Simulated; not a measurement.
# Pd2Ge2Gd, PBE: a self-consistent calculation at fixed positions

Program: an electronic-structure code (development build), plane waves with its own PAW datasets. The cell is a known structure type with other elements put in, at an estimated volume. It was generated, and needn't be a real material.

## Input

Lengths are in Å, energies in eV and positions fractional. Keys for the starting density, mixing and convergence are left out.

```yaml
crystal:
  lattice:
    - [0.0, 4.2826418, 0.0]
    - [4.2826418, 0.0, 0.0]
    - [2.1413209, 2.1413209, -5.07329965]
  atoms:
    - { symbol: Pd, position: [0.75, 0.25, 0.5] }
    - { symbol: Pd, position: [0.25, 0.75, 0.5] }
    - { symbol: Ge, position: [0.375, 0.375, 0.25] }
    - { symbol: Ge, position: [0.625, 0.625, 0.75] }
    - { symbol: Gd, position: [0.0, 0.0, 0.0] }
kpoints:
  mp_grid: { grid: [5, 5, 4], shift: [0.5, 0.5, 0.0] }
magnetization:
  spin_polarized: true
scf:
  occupations: { method: cold, width: 0.2391 }
hamiltonian:
  pseudopotentials: { kind: paw }
  xc: pbe
basis:
  ecutwfc: 420
```

## Result

- Free energy: -31871.8511 eV per cell, -6374.3702 eV per atom (its zero depends on the PAW datasets)
- Energy extrapolated to zero smearing: -31871.8521 eV per cell
- Valence electrons: 82
- k-points at the start of the run: 33
- Spin: collinear
- Total spin moment of the cell: about 7.2 μB

Electrons near each atom are the smooth valence density's integral over a sphere (radii in Å: Pd 1.40, Ge 1.40, Gd 1.40). The spheres may overlap, only waves up to 11 Å⁻¹ are summed, and the values aren't ionic charges. The spin moments are the program's own, from other spheres that don't overlap.

| Atom | Electrons | Spin moment, μB |
|---|---|---|
| Pd 1 | 17.52 | 0.03 |
| Pd 2 | 17.52 | 0.03 |
| Ge 3 | 13.27 | 0.00 |
| Ge 4 | 13.27 | 0.00 |
| Gd 5 | 15.63 | 7.00 |

Long-wave Fourier components of the smooth valence density, as its integral over the cell times exp(-iG·r), in electrons:

| h k l | d, Å | Re | Im |
|---|---|---|---|
| 0 0 1 | 5.073 | -16.3 | 0.00 |
| 0 1 0 | 3.946 | -3.01 | 0.00 |
| 0 1 1 | 3.946 | -3.01 | 0.00 |
| 1 0 0 | 3.946 | -3.01 | 0.00 |
| 1 0 1 | 3.946 | -3.01 | 0.00 |
| 1 1 1 | 3.028 | 6.34 | 0.00 |
| 1 -1 0 | 3.028 | 6.34 | 0.00 |
| 0 1 2 | 2.654 | 21.9 | 0.00 |
| 0 1 -1 | 2.654 | 21.9 | 0.00 |
| 1 0 2 | 2.654 | 21.9 | 0.00 |
| 1 0 -1 | 2.654 | 21.9 | 0.00 |
| 1 1 0 | 2.600 | 29.5 | 0.00 |
| 1 1 2 | 2.600 | 29.5 | 0.00 |
| 1 -1 1 | 2.600 | 29.5 | 0.00 |

This state isn't known to be the ground state.
